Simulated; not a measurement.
# Cu2CaS2Ni, a composed functional: a self-consistent calculation at fixed positions

Program: an electronic-structure code (development build), plane waves with its own PAW datasets. The cell is a crystal's, with a point defect. It was generated, and needn't be a real material.

## Input

Lengths are in Å, energies in eV and positions fractional. Keys for the starting density, mixing and convergence are left out.

```yaml
crystal:
  lattice:
    - [2.058874, 3.583813, 0.066792]
    - [-2.117733, 3.617796, 0.061056]
    - [0.009496, 0.122204, 6.874501]
  atoms:
    - { symbol: Cu, position: [0.328962, 0.323068, 0.378548], spin: 1.0 }
    - { symbol: Cu, position: [0.647206, 0.667308, 0.620379], spin: 1.0 }
    - { symbol: Ca, position: [0.994375, 0.016836, 0.002698] }
    - { symbol: S, position: [0.309723, 0.346286, 0.747237] }
    - { symbol: S, position: [0.686903, 0.672742, 0.240099] }
    - { symbol: Ni, position: [0.96431, 0.933188, 0.384929], spin: 2.0 }
kpoints:
  mp_grid: { grid: [3, 3, 2], shift: [0, 0, 0] }
magnetization:
  spin_polarized: true
scf:
  occupations: { method: gaussian, width: 0.1243 }
hamiltonian:
  pseudopotentials: { kind: paw }
  xc:
    exchange: pbe
    correlation: pbe
    exx: { coeff: 0.274, omega: 0.259 }
total_charge: -1
basis:
  ecutwfc: 420
```

## Result

The hybrid ran on the mesh above. Its free energy and density were then corrected to a 5×5×3 mesh, by adding the change that a PBE run showed between the two meshes.

- Free energy: -22700.2237 eV per cell, -3783.3706 eV per atom (its zero depends on the PAW datasets)
- Valence electrons: 79
- k-points at the start of the run: 10
- Spin: collinear
- Total spin moment of the cell: about 0.8 μB

Electrons near each atom are the smooth valence density's integral over a sphere (radii in Å: Cu 1.40, Ca 1.40, S 1.32, Ni 1.38). The spheres may overlap, only waves up to 11 Å⁻¹ are summed, and the values aren't ionic charges. The spin moments are the program's own, from other spheres that don't overlap.

| Atom | Electrons | Spin moment, μB |
|---|---|---|
| Cu 1 | 18.81 | 0.04 |
| Cu 2 | 18.45 | 0.03 |
| Ca 3 | 8.53 | 0.04 |
| S 4 | 5.45 | 0.03 |
| S 5 | 5.55 | 0.07 |
| Ni 6 | 18.02 | 0.14 |

Long-wave Fourier components of the smooth valence density, as its integral over the cell times exp(-iG·r), in electrons:

| h k l | d, Å | Re | Im |
|---|---|---|---|
| 0 0 1 | 6.871 | -29.9 | -11.5 |
| 0 1 0 | 3.638 | 1.62 | 5.12 |
| 1 1 0 | 3.599 | -1.12 | 7.12 |
| 1 0 0 | 3.587 | 1.38 | 2.20 |
| 0 0 2 | 3.436 | 3.09 | 13.7 |
| 0 1 1 | 3.236 | -3.07 | -14.1 |
| 1 1 1 | 3.236 | 26.9 | -11.4 |
| 1 0 1 | 3.207 | -2.60 | -11.6 |
| 0 1 -1 | 3.195 | 15.8 | 5.02 |
| 1 0 -1 | 3.153 | 17.0 | 9.31 |
| 1 1 -1 | 3.142 | -11.2 | -0.32 |
| 1 1 2 | 2.530 | -23.5 | 7.73 |
| 0 1 2 | 2.517 | 26.1 | 12.2 |
| 1 0 2 | 2.507 | 26.7 | 14.3 |

This state isn't known to be the ground state.
